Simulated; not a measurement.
# Cu2Sc2O4, r2SCAN +U: a self-consistent calculation at fixed positions

Program: an electronic-structure code (development build), plane waves with its own PAW datasets. The cell matches entry 4000165 of the Crystallography Open Database, at 1.023 times its volume per atom.

## Input

Lengths are in Å, energies in eV and positions fractional. Keys for the starting density, mixing and convergence are left out.

```yaml
crystal:
  lattice:
    - [3.25598269, 0.0, 0.0]
    - [-1.62799135, 2.81976263, 0.0]
    - [0.0, 0.0, 11.50450577]
  atoms:
    - { symbol: Cu, position: [0.3333, 0.6667, 0.25] }
    - { symbol: Cu, position: [0.6666, 0.3333, 0.75] }
    - { symbol: Sc, position: [0.0, 0.0, 0.0] }
    - { symbol: Sc, position: [0.0, 0.0, 0.5] }
    - { symbol: O, position: [0.3333, 0.6667, 0.08976] }
    - { symbol: O, position: [0.6666, 0.3333, 0.58976] }
    - { symbol: O, position: [0.3333, 0.6667, 0.41024] }
    - { symbol: O, position: [0.6667, 0.3334, 0.91024] }
kpoints:
  mp_grid: { grid: [6, 6, 2], shift: [0.0, 0.0, 0.0] }
magnetization:
  spin_polarized: false
scf:
  occupations: { method: cold, width: 0.1105 }
hamiltonian:
  pseudopotentials: { kind: paw }
  xc: r2scan
  hubbard: { projectors: atomic, sites: [{ species: Cu, l: d, u_eff: 1.97 }] }
basis:
  ecutwfc: 500
```

## Result

- Free energy: -19827.8795 eV per cell, -2478.4849 eV per atom (its zero depends on the PAW datasets)
- Energy extrapolated to zero smearing: -19827.8795 eV per cell
- Valence electrons: 84
- k-points at the start of the run: 40
- Spin: not polarised

Electrons near each atom are the smooth valence density's integral over a sphere (radii in Å: Cu 1.40, Sc 1.40, O 0.95). The spheres may overlap, only waves up to 11 Å⁻¹ are summed, and the values aren't ionic charges.

| Atom | Electrons |
|---|---|
| Cu 1 | 18.95 |
| Cu 2 | 18.95 |
| Sc 3 | 9.80 |
| Sc 4 | 9.80 |
| O 5 | 5.78 |
| O 6 | 5.78 |
| O 7 | 5.78 |
| O 8 | 5.78 |

Eigenvalues of the Hubbard occupation matrices (for one spin):

- Cu 1 3d: 0.90 1.00 1.00 1.00 1.00
- Cu 2 3d: 0.90 1.00 1.00 1.00 1.00

Long-wave Fourier components of the smooth valence density, as its integral over the cell times exp(-iG·r), in electrons:

| h k l | d, Å | Re | Im |
|---|---|---|---|
| 0 0 2 | 5.752 | -7.22 | 0.00 |
| 0 0 4 | 2.876 | 29.7 | 0.00 |
| 1 -1 0 | 2.820 | -11.0 | -0.01 |
| 1 0 0 | 2.820 | -11.0 | -0.01 |
| 0 1 0 | 2.820 | -11.0 | 0.00 |
| 1 -1 1 | 2.739 | 32.0 | 0.01 |
| 1 -1 -1 | 2.739 | -32.0 | -0.01 |
| 1 0 1 | 2.739 | -32.0 | -0.01 |
| 1 0 -1 | 2.739 | 32.0 | 0.01 |
| 0 1 1 | 2.739 | 32.0 | 0.00 |
| 0 1 -1 | 2.739 | -32.0 | 0.00 |
| 1 -1 2 | 2.532 | 20.7 | 0.00 |
| 1 -1 -2 | 2.532 | 20.7 | 0.00 |
| 1 0 2 | 2.532 | 20.7 | 0.01 |

This state isn't known to be the ground state.
